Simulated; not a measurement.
# Ni4As4Ca2, PBE: a self-consistent calculation at fixed positions

Program: an electronic-structure code (development build), plane waves with its own PAW datasets. The cell is a known structure type with other elements put in, at an estimated volume. It was generated, and needn't be a real material.

## Input

Lengths are in Å, energies in eV and positions fractional. Keys for the starting density, mixing and convergence are left out.

```yaml
crystal:
  lattice:
    - [3.811294, 0.0, 0.0]
    - [-1.905647, 3.30068, 0.0]
    - [0.0, 0.0, 16.28634]
  atoms:
    - { symbol: Ni, position: [0.33333, 0.66667, 0.17198] }
    - { symbol: Ni, position: [0.66667, 0.33333, 0.67198] }
    - { symbol: Ni, position: [0.33333, 0.66667, 0.32802] }
    - { symbol: Ni, position: [0.66667, 0.33333, 0.82802] }
    - { symbol: As, position: [0.33333, 0.66667, 0.60362] }
    - { symbol: As, position: [0.66667, 0.33333, 0.10362] }
    - { symbol: As, position: [0.33333, 0.66667, 0.89638] }
    - { symbol: As, position: [0.66667, 0.33333, 0.39638] }
    - { symbol: Ca, position: [0.0, 0.0, 0.0] }
    - { symbol: Ca, position: [0.0, 0.0, 0.5] }
kpoints:
  mp_grid: { grid: [5, 5, 2], shift: [0.0, 0.0, 0.5] }
magnetization:
  spin_polarized: false
scf:
  occupations: { method: fermi_dirac }
  lower_state_search: "off"
hamiltonian:
  pseudopotentials: { kind: paw }
  xc: pbe
basis:
  ecutwfc: 420
```

## Result

- Free energy: -46417.5346 eV per cell, -4641.7535 eV per atom (its zero depends on the PAW datasets)
- Energy extrapolated to zero smearing: -46417.3534 eV per cell
- Valence electrons: 152
- k-points at the start of the run: 5
- Spin: not polarised

Electrons near each atom are the smooth valence density's integral over a sphere (radii in Å: Ni 1.38, As 1.40, Ca 1.40). The spheres may overlap, only waves up to 11 Å⁻¹ are summed, and the values aren't ionic charges.

| Atom | Electrons |
|---|---|
| Ni 1 | 17.37 |
| Ni 2 | 17.37 |
| Ni 3 | 17.37 |
| Ni 4 | 17.37 |
| As 5 | 14.18 |
| As 6 | 14.18 |
| As 7 | 14.18 |
| As 8 | 14.18 |
| Ca 9 | 8.69 |
| Ca 10 | 8.69 |

Long-wave Fourier components of the smooth valence density, as its integral over the cell times exp(-iG·r), in electrons:

| h k l | d, Å | Re | Im |
|---|---|---|---|
| 0 0 2 | 8.143 | -5.40 | 0.00 |
| 0 0 4 | 4.072 | -50.0 | 0.00 |
| 0 1 0 | 3.301 | -37.5 | 0.00 |
| 1 0 0 | 3.301 | -37.5 | 0.00 |
| 1 -1 0 | 3.301 | -37.5 | 0.00 |
| 0 1 1 | 3.235 | 20.7 | 0.00 |
| 0 1 -1 | 3.235 | -20.7 | 0.00 |
| 1 0 1 | 3.235 | -20.7 | 0.00 |
| 1 0 -1 | 3.235 | 20.7 | 0.00 |
| 1 -1 1 | 3.235 | 20.7 | 0.00 |
| 1 -1 -1 | 3.235 | -20.7 | 0.00 |
| 0 1 2 | 3.059 | 21.1 | 0.00 |
| 0 1 -2 | 3.059 | 21.1 | 0.00 |
| 1 0 2 | 3.059 | 21.1 | 0.00 |

This state isn't known to be the ground state.
